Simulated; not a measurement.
# Rh4Ge4Mo4, r2SCAN: a self-consistent calculation at fixed positions

Program: an electronic-structure code (development build), plane waves with its own PAW datasets. The cell is a known structure type with other elements put in, then strained and with its atoms displaced. It was generated, and needn't be a real material.

## Input

Lengths are in Å, energies in eV and positions fractional. Keys for the starting density, mixing and convergence are left out.

```yaml
crystal:
  lattice:
    - [6.412454, 0.09196, -0.154175]
    - [0.053985, 3.720827, 0.059328]
    - [-0.176107, 0.115439, 7.271947]
  atoms:
    - { symbol: Rh, position: [0.135464, 0.219389, 0.558922] }
    - { symbol: Rh, position: [0.346873, 0.709362, 0.062563] }
    - { symbol: Rh, position: [0.658164, 0.241403, 0.945093] }
    - { symbol: Rh, position: [0.840068, 0.779704, 0.450112] }
    - { symbol: Ge, position: [0.750377, 0.234039, 0.622809] }
    - { symbol: Ge, position: [0.72398, 0.750435, 0.093556] }
    - { symbol: Ge, position: [0.263486, 0.26093, 0.862477] }
    - { symbol: Ge, position: [0.214713, 0.761933, 0.36177] }
    - { symbol: Mo, position: [0.018184, 0.209678, 0.181003] }
    - { symbol: Mo, position: [0.442005, 0.751763, 0.703602] }
    - { symbol: Mo, position: [0.49702, 0.249954, 0.333481] }
    - { symbol: Mo, position: [0.983905, 0.784079, 0.815666] }
kpoints:
  mp_grid: { grid: [3, 5, 3], shift: [0.5, 0.5, 0.5] }
magnetization:
  spin_polarized: false
scf:
  occupations: { method: fermi_dirac, width: 0.0296 }
  lower_state_search: "off"
hamiltonian:
  pseudopotentials: { kind: paw }
  xc: r2scan
basis:
  ecutwfc: 500
```

## Result

- Free energy: -62743.0238 eV per cell, -5228.5853 eV per atom (its zero depends on the PAW datasets)
- Energy extrapolated to zero smearing: -62743.0101 eV per cell
- Valence electrons: 180
- k-points at the start of the run: 23
- Spin: not polarised

Electrons near each atom are the smooth valence density's integral over a sphere (radii in Å: Rh 1.40, Ge 1.40, Mo 1.40). The spheres may overlap, only waves up to 11 Å⁻¹ are summed, and the values aren't ionic charges.

| Atom | Electrons |
|---|---|
| Rh 1 | 16.80 |
| Rh 2 | 16.78 |
| Rh 3 | 16.99 |
| Rh 4 | 16.70 |
| Ge 5 | 13.81 |
| Ge 6 | 14.04 |
| Ge 7 | 13.97 |
| Ge 8 | 13.88 |
| Mo 9 | 12.62 |
| Mo 10 | 12.66 |
| Mo 11 | 12.57 |
| Mo 12 | 12.71 |

Long-wave Fourier components of the smooth valence density, as its integral over the cell times exp(-iG·r), in electrons:

| h k l | d, Å | Re | Im |
|---|---|---|---|
| 0 0 1 | 7.263 | 1.65 | 3.21 |
| 1 0 0 | 6.405 | 1.54 | -2.85 |
| 1 0 -1 | 4.925 | -16.1 | 1.55 |
| 1 0 1 | 4.691 | -18.2 | 0.81 |
| 0 1 0 | 3.718 | 7.92 | -0.24 |
| 0 0 2 | 3.631 | 14.0 | 1.23 |
| 0 1 1 | 3.355 | 7.28 | 4.40 |
| 0 1 -1 | 3.266 | -20.0 | 2.61 |
| 1 1 0 | 3.258 | 9.67 | 4.57 |
| 1 0 -2 | 3.227 | -12.1 | 13.4 |
| 2 0 0 | 3.202 | -23.1 | -0.89 |
| 1 -1 0 | 3.175 | 6.14 | 3.33 |
| 1 0 2 | 3.095 | 11.8 | 10.9 |
| 2 0 -1 | 2.985 | -2.63 | 2.58 |

This state isn't known to be the ground state.
